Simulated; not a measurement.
# ScPd3, a composed functional: a self-consistent calculation at fixed positions

Program: an electronic-structure code (development build), plane waves with its own PAW datasets. The cell is a known structure type with other elements put in, at an estimated volume. It was generated, and needn't be a real material.

## Input

Lengths are in Å, energies in eV and positions fractional. Keys for the starting density, mixing and convergence are left out.

```yaml
crystal:
  lattice:
    - [3.991788, 0.0, 0.0]
    - [0.0, 3.991788, 0.0]
    - [0.0, 0.0, 3.991788]
  atoms:
    - { symbol: Sc, position: [0.0, 0.0, 0.0] }
    - { symbol: Pd, position: [0.0, 0.5, 0.5] }
    - { symbol: Pd, position: [0.5, 0.0, 0.5] }
    - { symbol: Pd, position: [0.5, 0.5, 0.0] }
kpoints:
  mp_grid: { grid: [3, 3, 3], shift: [0, 0, 0] }
magnetization:
  spin_polarized: false
scf:
  occupations: { method: fermi_dirac }
hamiltonian:
  pseudopotentials: { kind: paw }
  xc: { preset: r2scan0, exx: 0.187 }
basis:
  ecutwfc: 500
```

## Result

The hybrid ran on the mesh above. Its free energy and density were then corrected to a 5×5×5 mesh, by adding the change that an r2SCAN run showed between the two meshes.

- Free energy: -23098.2795 eV per cell, -5774.5699 eV per atom (its zero depends on the PAW datasets)
- Valence electrons: 65
- k-points at the start of the run: 4
- Spin: not polarised

Electrons near each atom are the smooth valence density's integral over a sphere (radii in Å: Sc 1.40, Pd 1.40). The spheres may overlap, only waves up to 11 Å⁻¹ are summed, and the values aren't ionic charges.

| Atom | Electrons |
|---|---|
| Sc 1 | 9.51 |
| Pd 2 | 17.46 |
| Pd 3 | 17.46 |
| Pd 4 | 17.46 |

Long-wave Fourier components of the smooth valence density, as its integral over the cell times exp(-iG·r), in electrons:

| h k l | d, Å | Re | Im |
|---|---|---|---|
| 0 0 1 | 3.992 | -6.38 | 0.00 |
| 0 1 0 | 3.992 | -6.38 | 0.00 |
| 1 0 0 | 3.992 | -6.38 | 0.00 |
| 0 1 1 | 2.823 | -5.25 | 0.00 |
| 0 1 -1 | 2.823 | -5.25 | 0.00 |
| 1 0 1 | 2.823 | -5.25 | 0.00 |
| 1 0 -1 | 2.823 | -5.25 | 0.00 |
| 1 1 0 | 2.823 | -5.25 | 0.00 |
| 1 -1 0 | 2.823 | -5.25 | 0.00 |
| 1 1 1 | 2.305 | 31.7 | 0.00 |
| 1 1 -1 | 2.305 | 31.7 | 0.00 |
| 1 -1 1 | 2.305 | 31.7 | 0.00 |
| 1 -1 -1 | 2.305 | 31.7 | 0.00 |
| 0 0 2 | 1.996 | 26.2 | 0.00 |

This state isn't known to be the ground state.
